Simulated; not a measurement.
# SnNi2Si2, PBE: a self-consistent calculation at fixed positions

Program: an electronic-structure code (development build), plane waves with its own PAW datasets. The cell is a known structure type with other elements put in, then strained and with its atoms displaced. It was generated, and needn't be a real material.

## Input

Lengths are in Å, energies in eV and positions fractional. Keys for the starting density, mixing and convergence are left out.

```yaml
crystal:
  lattice:
    - [0.013211, 3.945821, 0.018912]
    - [3.663111, 0.013211, 0.005516]
    - [1.831552, 1.956859, -4.808138]
  atoms:
    - { symbol: Sn, position: [0.062871, 0.896979, 0.014665] }
    - { symbol: Ni, position: [0.728488, 0.258081, 0.523488] }
    - { symbol: Ni, position: [0.290756, 0.753995, 0.463614] }
    - { symbol: Si, position: [0.377522, 0.33785, 0.301938] }
    - { symbol: Si, position: [0.653043, 0.616303, 0.697381] }
kpoints:
  mp_grid: { grid: [5, 5, 4], shift: [0.0, 0.0, 0.5] }
magnetization:
  spin_polarized: false
scf:
  occupations: { method: fermi_dirac }
  lower_state_search: "off"
hamiltonian:
  pseudopotentials: { kind: paw }
  xc: pbe
basis:
  ecutwfc: 420
```

## Result

- Free energy: -18972.9727 eV per cell, -3794.5945 eV per atom (its zero depends on the PAW datasets)
- Energy extrapolated to zero smearing: -18972.9301 eV per cell
- Valence electrons: 58
- k-points at the start of the run: 50
- Spin: not polarised

Electrons near each atom are the smooth valence density's integral over a sphere (radii in Å: Sn 1.40, Ni 1.38, Si 1.40). The spheres may overlap, only waves up to 11 Å⁻¹ are summed, and the values aren't ionic charges.

| Atom | Electrons |
|---|---|
| Sn 1 | 12.22 |
| Ni 2 | 18.68 |
| Ni 3 | 18.65 |
| Si 4 | 4.55 |
| Si 5 | 4.66 |

Long-wave Fourier components of the smooth valence density, as its integral over the cell times exp(-iG·r), in electrons:

| h k l | d, Å | Re | Im |
|---|---|---|---|
| 0 0 1 | 4.820 | -22.1 | -2.28 |
| 1 0 0 | 3.664 | 0.72 | -3.07 |
| 1 0 1 | 3.639 | 6.83 | -4.23 |
| 0 1 0 | 3.427 | 4.93 | 5.15 |
| 0 1 1 | 3.421 | 12.0 | 4.53 |
| 1 1 1 | 2.694 | -17.0 | 2.78 |
| 1 -1 0 | 2.675 | -20.0 | -6.11 |
| 1 0 -1 | 2.503 | 16.9 | -3.09 |
| 1 0 2 | 2.480 | 11.1 | -3.68 |
| 0 1 -1 | 2.419 | 1.54 | 4.91 |
| 0 1 2 | 2.412 | -2.45 | 2.70 |
| 0 0 2 | 2.410 | 28.1 | 0.62 |
| 1 1 0 | 2.360 | 29.3 | -0.73 |
| 1 -1 -1 | 2.344 | 25.1 | -6.39 |

This state isn't known to be the ground state.
